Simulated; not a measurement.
# Os2Ge4, a composed functional: a self-consistent calculation at fixed positions

Program: an electronic-structure code (development build), plane waves with its own PAW datasets. The cell is disordered. It was generated, and needn't be a real material.

## Input

Lengths are in Å, energies in eV and positions fractional. Keys for the starting density, mixing and convergence are left out.

```yaml
crystal:
  lattice:
    - [4.100771, -0.35534, -0.281496]
    - [0.279716, 4.439603, -0.417933]
    - [-0.12172, -1.059648, 5.284953]
  atoms:
    - { symbol: Os, position: [0.383521, 0.930556, 0.505128] }
    - { symbol: Os, position: [0.918004, 0.213122, 0.819782] }
    - { symbol: Ge, position: [0.467485, 0.320151, 0.240666] }
    - { symbol: Ge, position: [0.390747, 0.692337, 0.961257] }
    - { symbol: Ge, position: [0.901533, 0.945667, 0.180638] }
    - { symbol: Ge, position: [0.882114, 0.619134, 0.568123] }
kpoints:
  mp_grid: { grid: [5, 4, 4], shift: [0.0, 0.0, 0.0] }
magnetization:
  spin_polarized: false
scf:
  occupations: { method: fermi_dirac }
  lower_state_search: "off"
hamiltonian:
  pseudopotentials: { kind: paw }
  xc: { exchange: slater, correlation: vwn5 }
basis:
  ecutwfc: 420
```

## Result

- Free energy: -39099.3761 eV per cell, -6516.5627 eV per atom (its zero depends on the PAW datasets)
- Energy extrapolated to zero smearing: -39099.3146 eV per cell
- Valence electrons: 88
- k-points at the start of the run: 42
- Spin: not polarised

Electrons near each atom are the smooth valence density's integral over a sphere (radii in Å: Os 1.40, Ge 1.40). The spheres may overlap, only waves up to 11 Å⁻¹ are summed, and the values aren't ionic charges.

| Atom | Electrons |
|---|---|
| Os 1 | 14.96 |
| Os 2 | 14.84 |
| Ge 3 | 13.25 |
| Ge 4 | 13.13 |
| Ge 5 | 13.34 |
| Ge 6 | 13.31 |

Long-wave Fourier components of the smooth valence density, as its integral over the cell times exp(-iG·r), in electrons:

| h k l | d, Å | Re | Im |
|---|---|---|---|
| 0 0 1 | 5.146 | -1.00 | -2.77 |
| 0 1 0 | 4.275 | 7.06 | 5.29 |
| 1 0 0 | 4.112 | -0.76 | 2.62 |
| 0 1 -1 | 3.890 | 0.81 | 0.97 |
| 1 0 -1 | 3.347 | 1.88 | -12.7 |
| 1 0 1 | 3.093 | -2.79 | 9.17 |
| 1 -1 0 | 3.024 | -0.04 | 0.56 |
| 1 1 0 | 2.906 | 8.93 | -2.19 |
| 0 1 1 | 2.900 | -3.30 | -9.44 |
| 1 1 -1 | 2.862 | 1.51 | 8.28 |
| 1 -1 1 | 2.791 | -1.65 | 6.44 |
| 0 0 2 | 2.573 | 1.86 | -4.93 |
| 0 1 -2 | 2.557 | -10.6 | 26.6 |
| 1 -1 -1 | 2.455 | 17.0 | 36.6 |

This state isn't known to be the ground state.
